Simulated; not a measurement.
# S8CuFeCr4, PBEsol: a self-consistent calculation at fixed positions

Program: an electronic-structure code (development build), plane waves with its own PAW datasets. The cell is a known structure type with other elements put in, then strained and with its atoms displaced. It was generated, and needn't be a real material.

## Input

Lengths are in Å, energies in eV and positions fractional. Keys for the starting density, mixing and convergence are left out.

```yaml
crystal:
  lattice:
    - [0.0178, 5.009053, 4.996986]
    - [4.936247, 0.012026, 5.00276]
    - [4.913378, 4.991957, 0.034895]
  atoms:
    - { symbol: S, position: [0.638058, 0.57561, 0.568303] }
    - { symbol: S, position: [0.138433, 0.66461, 0.579977] }
    - { symbol: S, position: [0.586765, 0.659956, 0.135144] }
    - { symbol: S, position: [0.602298, 0.150698, 0.664726] }
    - { symbol: S, position: [0.121204, 0.18783, 0.12269] }
    - { symbol: S, position: [0.559834, 0.107354, 0.140857] }
    - { symbol: S, position: [0.14402, 0.168934, 0.587161] }
    - { symbol: S, position: [0.166156, 0.646938, 0.057316] }
    - { symbol: Cu, position: [0.726986, 0.767941, 0.772773] }
    - { symbol: Fe, position: [0.992531, 0.9667, 0.050407] }
    - { symbol: Cr, position: [0.392622, 0.365683, 0.412133] }
    - { symbol: Cr, position: [0.903166, 0.348147, 0.352539] }
    - { symbol: Cr, position: [0.418936, 0.343652, 0.912485] }
    - { symbol: Cr, position: [0.388688, 0.84989, 0.381522] }
kpoints:
  mp_grid: { grid: [3, 3, 3], shift: [0.0, 0.5, 0.0] }
magnetization:
  spin_polarized: false
scf:
  occupations: { method: fermi_dirac }
  lower_state_search: "off"
hamiltonian:
  pseudopotentials: { kind: paw }
  xc: pbesol
basis:
  ecutwfc: 420
```

## Result

- Free energy: -31513.5172 eV per cell, -2250.9655 eV per atom (its zero depends on the PAW datasets)
- Energy extrapolated to zero smearing: -31513.1893 eV per cell
- Valence electrons: 139
- k-points at the start of the run: 14
- Spin: not polarised

Electrons near each atom are the smooth valence density's integral over a sphere (radii in Å: S 1.32, Cu 1.40, Fe 1.40, Cr 1.40). The spheres may overlap, only waves up to 11 Å⁻¹ are summed, and the values aren't ionic charges.

| Atom | Electrons |
|---|---|
| S 1 | 5.51 |
| S 2 | 5.38 |
| S 3 | 5.58 |
| S 4 | 5.53 |
| S 5 | 5.72 |
| S 6 | 5.89 |
| S 7 | 5.31 |
| S 8 | 5.62 |
| Cu 9 | 18.80 |
| Fe 10 | 15.78 |
| Cr 11 | 13.42 |
| Cr 12 | 13.92 |
| Cr 13 | 14.33 |
| Cr 14 | 14.05 |

Long-wave Fourier components of the smooth valence density, as its integral over the cell times exp(-iG·r), in electrons:

| h k l | d, Å | Re | Im |
|---|---|---|---|
| 1 1 1 | 5.757 | -11.8 | 2.52 |
| 0 1 0 | 5.739 | -0.32 | -0.41 |
| 1 0 0 | 5.729 | -11.3 | -0.74 |
| 0 0 1 | 5.703 | -1.22 | -6.71 |
| 1 0 1 | 4.994 | -6.22 | -3.17 |
| 1 1 0 | 4.982 | -2.41 | 2.49 |
| 0 1 1 | 4.916 | 0.04 | 2.73 |
| 2 1 1 | 3.538 | 28.2 | -5.53 |
| 0 1 -1 | 3.517 | 27.0 | 4.70 |
| 1 2 1 | 3.514 | 28.6 | 0.60 |
| 1 -1 0 | 3.505 | 26.2 | 1.37 |
| 1 1 2 | 3.502 | 29.4 | 4.95 |
| 1 0 -1 | 3.485 | 26.3 | 10.8 |
| 2 1 2 | 3.013 | 32.1 | 15.4 |

This state isn't known to be the ground state.
